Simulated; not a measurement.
# CH4, B3LYP: a self-consistent calculation at fixed positions

Program: an electronic-structure code (development build), plane waves with its own PAW datasets. The system is an isolated atom, molecule or cluster in a periodic box.

## Input

Lengths are in Å, energies in eV and positions fractional. Keys for the starting density, mixing and convergence are left out.

```yaml
crystal:
  lattice:
    - [12.051196, 0.0, 0.0]
    - [0.0, 12.125286, 0.0]
    - [0.0, 0.0, 12.136909]
  atoms:
    - { symbol: C, position: [0.506228785, 0.516645371, 0.490593453] }
    - { symbol: H, position: [0.434162833, 0.548850774, 0.49243388] }
    - { symbol: H, position: [0.565837167, 0.568490042, 0.431096706] }
    - { symbol: H, position: [0.537827087, 0.547808472, 0.568903294] }
    - { symbol: H, position: [0.516556334, 0.431509958, 0.490910864] }
kpoints:
  mp_grid: { grid: [1, 1, 1], shift: [0, 0, 0] }
magnetization:
  spin_polarized: false
scf:
  occupations: { method: fermi_dirac, width: 0.0982 }
hamiltonian:
  pseudopotentials: { kind: paw }
  xc: b3lyp
basis:
  ecutwfc: 420
```

## Result

- Free energy: -316.9424 eV per cell, -63.3885 eV per atom (its zero depends on the PAW datasets)
- Valence electrons: 8
- k-points at the start of the run: 1
- Spin: not polarised

Electrons near each atom are the smooth valence density's integral over a sphere (radii in Å: C 1.06, H 0.66). The spheres may overlap, only waves up to 11 Å⁻¹ are summed, and the values aren't ionic charges.

| Atom | Electrons |
|---|---|
| C 1 | 4.70 |
| H 2 | 1.07 |
| H 3 | 0.76 |
| H 4 | 0.88 |
| H 5 | 0.93 |

Long-wave Fourier components of the smooth valence density, as its integral over the cell times exp(-iG·r), in electrons:

| h k l | d, Å | Re | Im |
|---|---|---|---|
| 0 0 1 | 12.137 | -7.57 | -0.35 |
| 0 1 0 | 12.125 | -7.49 | 0.98 |
| 1 0 0 | 12.051 | -7.57 | 0.48 |
| 0 1 1 | 8.578 | 7.16 | -0.58 |
| 0 1 -1 | 8.578 | 7.04 | -1.20 |
| 1 0 1 | 8.552 | 7.22 | -0.11 |
| 1 0 -1 | 8.552 | 7.11 | -0.73 |
| 1 1 0 | 8.548 | 7.01 | -1.33 |
| 1 -1 0 | 8.548 | 7.18 | 0.46 |
| 1 1 1 | 6.988 | -6.75 | 0.94 |
| 1 1 -1 | 6.988 | -6.57 | 1.44 |
| 1 -1 1 | 6.988 | -6.79 | -0.74 |
| 1 -1 -1 | 6.988 | -6.80 | -0.14 |
| 0 0 2 | 6.069 | 6.43 | 0.62 |

This state isn't known to be the ground state.
